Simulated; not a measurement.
# NaOCN, PBE: a self-consistent calculation at fixed positions

Program: an electronic-structure code (development build), plane waves with its own PAW datasets. The cell matches entry 1010310 of the Crystallography Open Database, at 1.030 times its volume per atom.

## Input

Lengths are in Å, energies in eV and positions fractional. Keys for the starting density, mixing and convergence are left out.

```yaml
crystal:
  lattice:
    - [1.186753, -3.410761, 0.0]
    - [0.0, 1.911841, -3.063747]
    - [4.307942, 3.410761, 0.0]
  atoms:
    - { symbol: Na, position: [0.5, 0.5, 0.5] }
    - { symbol: O, position: [0.92, 0.08, 0.76] }
    - { symbol: C, position: [0.995, 0.005, 0.985] }
    - { symbol: "N", position: [0.075, 0.925, 0.225] }
kpoints:
  mp_grid: { grid: [6, 6, 4], shift: [0.5, 0.5, 0.5] }
magnetization:
  spin_polarized: false
scf:
  occupations: { method: fermi_dirac, width: 0.1404 }
  lower_state_search: "off"
hamiltonian:
  pseudopotentials: { kind: paw }
  xc: pbe
basis:
  ecutwfc: 420
```

## Result

- Free energy: -2689.7752 eV per cell, -672.4438 eV per atom (its zero depends on the PAW datasets)
- Energy extrapolated to zero smearing: -2689.7752 eV per cell
- Valence electrons: 24
- k-points at the start of the run: 42
- Spin: not polarised

Electrons near each atom are the smooth valence density's integral over a sphere (radii in Å: Na 1.40, O 0.95, C 1.06, N 1.02). The spheres may overlap, only waves up to 11 Å⁻¹ are summed, and the values aren't ionic charges.

| Atom | Electrons |
|---|---|
| Na 1 | 8.29 |
| O 2 | 6.14 |
| C 3 | 5.81 |
| N 4 | 5.27 |

Long-wave Fourier components of the smooth valence density, as its integral over the cell times exp(-iG·r), in electrons:

| h k l | d, Å | Re | Im |
|---|---|---|---|
| 0 0 1 | 5.084 | -3.72 | 1.14 |
| 0 1 0 | 3.064 | 2.56 | -0.64 |
| 1 0 0 | 3.064 | 2.56 | 0.64 |
| 1 -1 -1 | 3.064 | 2.56 | -0.64 |
| 1 0 -1 | 2.894 | 12.9 | -1.08 |
| 0 1 1 | 2.894 | 12.9 | 1.08 |
| 1 -1 0 | 2.894 | 12.9 | 1.08 |
| 0 0 2 | 2.542 | 1.11 | -0.26 |
| 0 1 -1 | 2.418 | 5.15 | -0.97 |
| 1 0 1 | 2.418 | 5.15 | 0.97 |
| 1 -1 -2 | 2.418 | 5.15 | -0.97 |
| 0 1 2 | 2.184 | -8.78 | 0.50 |
| 1 0 -2 | 2.184 | -8.78 | -0.50 |
| 1 -1 1 | 2.184 | -8.78 | 0.50 |

This state isn't known to be the ground state.
